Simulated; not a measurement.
# Si2Cu2Lu2, a composed functional: a self-consistent calculation at fixed positions

Program: an electronic-structure code (development build), plane waves with its own PAW datasets. The cell matches entry 1542222 of the Crystallography Open Database, at 1.036 times its volume per atom.

## Input

Lengths are in Å, energies in eV and positions fractional. Keys for the starting density, mixing and convergence are left out.

```yaml
crystal:
  lattice:
    - [2.089273, 3.618722, 0.0]
    - [-2.089273, 3.618722, 0.0]
    - [0.0, 0.0, 7.122752]
  atoms:
    - { symbol: Si, position: [0.3333, 0.3334, 0.75] }
    - { symbol: Si, position: [0.6666, 0.6667, 0.25] }
    - { symbol: Cu, position: [0.3333, 0.3334, 0.25] }
    - { symbol: Cu, position: [0.6666, 0.6667, 0.75] }
    - { symbol: Lu, position: [0.0, 0.0, 0.0] }
    - { symbol: Lu, position: [0.0, 0.0, 0.5] }
kpoints:
  mp_grid: { grid: [5, 5, 3], shift: [0.0, 0.0, 0.0] }
magnetization:
  spin_polarized: false
scf:
  occupations: { method: fermi_dirac }
  lower_state_search: "off"
hamiltonian:
  pseudopotentials: { kind: paw }
  xc: { exchange: r2scan, correlation: pbe }
basis:
  ecutwfc: 500
```

## Result

- Free energy: -44026.4905 eV per cell, -7337.7484 eV per atom (its zero depends on the PAW datasets)
- Energy extrapolated to zero smearing: -44026.4675 eV per cell
- Valence electrons: 96
- k-points at the start of the run: 18
- Spin: not polarised

Electrons near each atom are the smooth valence density's integral over a sphere (radii in Å: Si 1.40, Cu 1.40, Lu 1.40). The spheres may overlap, only waves up to 11 Å⁻¹ are summed, and the values aren't ionic charges.

| Atom | Electrons |
|---|---|
| Si 1 | 3.53 |
| Si 2 | 3.53 |
| Cu 3 | 18.83 |
| Cu 4 | 18.83 |
| Lu 5 | 22.81 |
| Lu 6 | 22.81 |

Long-wave Fourier components of the smooth valence density, as its integral over the cell times exp(-iG·r), in electrons:

| h k l | d, Å | Re | Im |
|---|---|---|---|
| 0 1 0 | 3.619 | 20.3 | 0.01 |
| 1 0 0 | 3.619 | 20.3 | -0.01 |
| 1 1 0 | 3.619 | 20.3 | 0.00 |
| 0 0 2 | 3.561 | 2.94 | 0.00 |
| 0 1 1 | 3.226 | -23.7 | 0.01 |
| 0 1 -1 | 3.226 | 23.7 | -0.01 |
| 1 0 1 | 3.226 | -23.7 | -0.01 |
| 1 0 -1 | 3.226 | 23.7 | 0.01 |
| 1 1 1 | 3.226 | 23.7 | 0.00 |
| 1 1 -1 | 3.226 | -23.7 | 0.00 |
| 0 1 2 | 2.538 | 44.7 | 0.00 |
| 0 1 -2 | 2.538 | 44.7 | 0.00 |
| 1 0 2 | 2.538 | 44.7 | 0.00 |
| 1 0 -2 | 2.538 | 44.7 | 0.00 |

This state isn't known to be the ground state.
